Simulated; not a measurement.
# F6TiAg, r2SCAN +U: a self-consistent calculation at fixed positions

Program: an electronic-structure code (development build), plane waves with its own PAW datasets. The cell is strained, with displaced atoms. It was generated, and needn't be a real material.

## Input

Lengths are in Å, energies in eV and positions fractional. Keys for the starting density, mixing and convergence are left out.

```yaml
crystal:
  lattice:
    - [5.095233, -0.052187, -0.005285]
    - [-2.475244, 4.515284, 0.01623]
    - [-0.098824, -2.95051, 4.781936]
  atoms:
    - { symbol: F, position: [0.536828, 0.419201, 0.731627], spin: 0.0 }
    - { symbol: F, position: [0.374974, 0.509556, 0.278486], spin: 0.0 }
    - { symbol: Ti, position: [0.522126, 0.989926, 0.495798], spin: 1.0 }
    - { symbol: F, position: [0.299071, 0.894303, 0.759623], spin: 0.0 }
    - { symbol: F, position: [0.725795, 0.098725, 0.27218], spin: 0.0 }
    - { symbol: F, position: [0.86944, 0.127209, 0.68964], spin: 0.0 }
    - { symbol: F, position: [0.140873, 0.876697, 0.281549], spin: 0.0 }
    - { symbol: Ag, position: [0.021617, 0.013025, 0.001358], spin: 0.0 }
kpoints:
  mp_grid: { grid: [4, 5, 4], shift: [0.5, 0.5, 0.5] }
magnetization:
  spin_polarized: true
scf:
  occupations: { method: fermi_dirac }
hamiltonian:
  pseudopotentials: { kind: paw }
  xc: r2scan
  hubbard:
    projectors: all-electron-ortho-atomic
    sites: [{ species: Ti, l: d, u_eff: 1.23 }]
basis:
  ecutwfc: 500
```

## Result

- Free energy: -14969.5543 eV per cell, -1871.1943 eV per atom (its zero depends on the PAW datasets)
- Energy extrapolated to zero smearing: -14969.5137 eV per cell
- Valence electrons: 73
- k-points at the start of the run: 40
- Spin: collinear
- Total spin moment of the cell: about 1.0 μB

Electrons near each atom are the smooth valence density's integral over a sphere (radii in Å: F 0.96, Ti 1.40, Ag 1.40). The spheres may overlap, only waves up to 11 Å⁻¹ are summed, and the values aren't ionic charges. The spin moments are the program's own, from other spheres that don't overlap.

| Atom | Electrons | Spin moment, μB |
|---|---|---|
| F 1 | 6.69 | 0.07 |
| F 2 | 6.77 | 0.07 |
| Ti 3 | 12.73 | 0.00 |
| F 4 | 6.73 | 0.11 |
| F 5 | 6.79 | 0.04 |
| F 6 | 6.82 | 0.01 |
| F 7 | 6.75 | 0.04 |
| Ag 8 | 17.86 | 0.58 |

Eigenvalues of the Hubbard occupation matrices (spin up; spin down):

- Ti 3 3d: 0.15 0.16 0.17 0.24 0.27; 0.15 0.17 0.17 0.24 0.27

Long-wave Fourier components of the smooth valence density, as the integral over the cell of the density times exp(-iG·r), in electrons:

| h k l | d, Å | Re | Im |
|---|---|---|---|
| 0 0 1 | 4.791 | 0.49 | -0.58 |
| 0 1 -1 | 4.271 | 0.70 | 0.20 |
| 1 -1 0 | 4.244 | 4.89 | 2.25 |
| 1 0 0 | 4.239 | 1.13 | -3.94 |
| 0 1 0 | 3.828 | 29.3 | -3.09 |
| 1 0 -1 | 3.786 | 24.0 | -1.87 |
| 1 -1 1 | 3.738 | 26.0 | -4.53 |
| 1 -1 -1 | 2.810 | 13.7 | -3.94 |
| 0 1 -2 | 2.789 | 17.8 | 0.66 |
| 1 0 1 | 2.788 | 15.3 | -5.77 |
| 1 1 -1 | 2.587 | 2.56 | -4.96 |
| 1 -2 1 | 2.574 | 6.15 | -0.18 |
| 2 -1 0 | 2.547 | 1.84 | -3.78 |
| 0 1 1 | 2.434 | 7.17 | 0.14 |

This state isn't known to be the ground state.
